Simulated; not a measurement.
# Ti2ZrS6Ni, PBE: a self-consistent calculation at fixed positions

Program: an electronic-structure code (development build), plane waves with its own PAW datasets. The cell is a crystal's, with a point defect. It was generated, and needn't be a real material.

## Input

Lengths are in Å, energies in eV and positions fractional. Keys for the starting density, mixing and convergence are left out.

```yaml
crystal:
  lattice:
    - [5.904132, 0.011791, 0.052271]
    - [-2.941855, 5.03804, -0.094828]
    - [-2.898347, 1.599065, 5.576068]
  atoms:
    - { symbol: Ti, position: [0.324312, 0.663936, 0.004961] }
    - { symbol: Zr, position: [0.663395, 0.3254, 0.990713] }
    - { symbol: S, position: [0.592059, 0.75715, 0.741597] }
    - { symbol: S, position: [0.248824, 0.075879, 0.741422] }
    - { symbol: S, position: [0.904902, 0.405165, 0.743791] }
    - { symbol: S, position: [0.416846, 0.231473, 0.26148] }
    - { symbol: S, position: [0.761508, 0.911975, 0.270514] }
    - { symbol: S, position: [0.064134, 0.577403, 0.255806] }
    - { symbol: Ti, position: [0.998401, 0.991135, 0.013894] }
    - { symbol: Ni, position: [0.481248, 0.504244, 0.488451] }
kpoints:
  mp_grid: { grid: [4, 4, 3], shift: [0.5, 0.5, 0.0] }
magnetization:
  spin_polarized: false
scf:
  occupations: { method: methfessel_paxton, width: 0.0556 }
  lower_state_search: "off"
hamiltonian:
  pseudopotentials: { kind: paw }
  xc: pbe
basis:
  ecutwfc: 420
```

## Result

- Free energy: -20446.9016 eV per cell, -2044.6902 eV per atom (its zero depends on the PAW datasets)
- Energy extrapolated to zero smearing: -20446.9017 eV per cell
- Valence electrons: 90
- k-points at the start of the run: 24
- Spin: not polarised

Electrons near each atom are the smooth valence density's integral over a sphere (radii in Å: Ti 1.40, Zr 1.40, S 1.32, Ni 1.38). The spheres may overlap, only waves up to 11 Å⁻¹ are summed, and the values aren't ionic charges.

| Atom | Electrons |
|---|---|
| Ti 1 | 11.06 |
| Zr 2 | 10.54 |
| S 3 | 5.49 |
| S 4 | 5.51 |
| S 5 | 5.52 |
| S 6 | 5.49 |
| S 7 | 5.49 |
| S 8 | 5.54 |
| Ti 9 | 11.20 |
| Ni 10 | 17.78 |

Long-wave Fourier components of the smooth valence density, as its integral over the cell times exp(-iG·r), in electrons:

| h k l | d, Å | Re | Im |
|---|---|---|---|
| 0 0 1 | 5.623 | 11.4 | -1.79 |
| 1 0 0 | 4.888 | -14.6 | -1.83 |
| 0 1 0 | 4.868 | -14.5 | 1.22 |
| 1 -1 -1 | 4.830 | -16.3 | -0.16 |
| 1 -1 0 | 4.412 | 15.1 | 1.60 |
| 1 0 -1 | 4.364 | 17.1 | 0.86 |
| 0 1 1 | 4.277 | 16.4 | 0.88 |
| 0 1 -1 | 3.279 | 13.8 | 0.45 |
| 1 0 1 | 3.254 | 14.2 | 0.04 |
| 1 -1 -2 | 3.201 | 13.5 | 2.53 |
| 2 -1 -1 | 2.952 | 26.4 | 3.50 |
| 1 1 0 | 2.927 | 25.5 | 2.20 |
| 1 -2 -1 | 2.916 | 25.3 | 1.26 |
| 1 -1 1 | 2.850 | -12.8 | -2.85 |

This state isn't known to be the ground state.
